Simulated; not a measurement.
# Pb4As2O6Cl4, a composed functional: a self-consistent calculation at fixed positions

Program: an electronic-structure code (development build), plane waves with its own PAW datasets. The cell is a known structure type with other elements put in, at an estimated volume, with no exact symmetry. It was generated, and needn't be a real material.

## Input

Lengths are in Å, energies in eV and positions fractional. Keys for the starting density, mixing and convergence are left out.

```yaml
crystal:
  lattice:
    - [6.33160779, 0.08098953, 0.02533433]
    - [0.06980759, 5.48527182, 0.03168382]
    - [-0.07381491, 0.05187453, 9.32693087]
  atoms:
    - { symbol: Pb, position: [0.277615, 0.259639, 0.443196] }
    - { symbol: Pb, position: [0.720836, 0.724077, 0.557331] }
    - { symbol: Pb, position: [0.534532, 0.239325, 0.837114] }
    - { symbol: Pb, position: [0.46237, 0.757002, 0.17137] }
    - { symbol: As, position: [0.778931, 0.244078, 0.315982] }
    - { symbol: As, position: [0.2124, 0.735262, 0.684861] }
    - { symbol: O, position: [0.73428, 0.247922, 0.126612] }
    - { symbol: O, position: [0.25834, 0.74941, 0.876927] }
    - { symbol: O, position: [0.599238, 0.005259, 0.352452] }
    - { symbol: O, position: [0.396481, 0.519174, 0.647549] }
    - { symbol: O, position: [0.388993, 0.99929, 0.644433] }
    - { symbol: O, position: [0.592867, 0.487902, 0.356151] }
    - { symbol: Cl, position: [0.242395, 0.236273, 0.090267] }
    - { symbol: Cl, position: [0.779733, 0.751114, 0.902482] }
    - { symbol: Cl, position: [0.886735, 0.23926, 0.667319] }
    - { symbol: Cl, position: [0.118077, 0.749218, 0.332707] }
kpoints:
  mp_grid: { grid: [3, 4, 2], shift: [0.0, 0.0, 0.5] }
magnetization:
  spin_polarized: false
scf:
  occupations: { method: fermi_dirac }
  lower_state_search: "off"
hamiltonian:
  pseudopotentials: { kind: paw }
  xc:
    exchange: { pbe: { weight: 1.0, kappa: 0.858, mu: 0.1677 } }
    correlation: { pbe: { weight: 1.0, beta: 0.0751 } }
basis:
  ecutwfc: 420
```

## Result

- Free energy: -64556.9194 eV per cell, -4034.8075 eV per atom (its zero depends on the PAW datasets)
- Energy extrapolated to zero smearing: -64556.7751 eV per cell
- Valence electrons: 150
- k-points at the start of the run: 12
- Spin: not polarised

Electrons near each atom are the smooth valence density's integral over a sphere (radii in Å: Pb 1.40, As 1.40, O 0.95, Cl 1.28). The spheres may overlap, only waves up to 11 Å⁻¹ are summed, and the values aren't ionic charges.

| Atom | Electrons |
|---|---|
| Pb 1 | 11.81 |
| Pb 2 | 11.80 |
| Pb 3 | 11.76 |
| Pb 4 | 11.81 |
| As 5 | 15.15 |
| As 6 | 15.23 |
| O 7 | 5.53 |
| O 8 | 5.49 |
| O 9 | 5.69 |
| O 10 | 5.78 |
| O 11 | 5.62 |
| O 12 | 5.69 |
| Cl 13 | 6.10 |
| Cl 14 | 6.08 |
| Cl 15 | 6.19 |
| Cl 16 | 6.21 |

Long-wave Fourier components of the smooth valence density, as its integral over the cell times exp(-iG·r), in electrons:

| h k l | d, Å | Re | Im |
|---|---|---|---|
| 0 0 1 | 9.327 | -24.0 | -0.09 |
| 1 0 0 | 6.330 | -29.9 | -0.98 |
| 0 1 0 | 5.484 | -0.91 | -0.04 |
| 1 0 -1 | 5.248 | -18.3 | -1.88 |
| 1 0 1 | 5.228 | 14.4 | 1.98 |
| 0 1 1 | 4.751 | -13.9 | -2.04 |
| 0 1 -1 | 4.704 | 20.3 | 1.34 |
| 0 0 2 | 4.663 | -18.1 | 0.73 |
| 1 1 0 | 4.198 | 15.7 | 1.77 |
| 1 -1 0 | 4.093 | -16.4 | -0.88 |
| 1 1 1 | 3.837 | -6.98 | 0.41 |
| 1 1 -1 | 3.820 | 17.1 | 1.70 |
| 1 -1 -1 | 3.764 | -18.7 | -1.41 |
| 1 0 -2 | 3.762 | 16.9 | 0.32 |

This state isn't known to be the ground state.
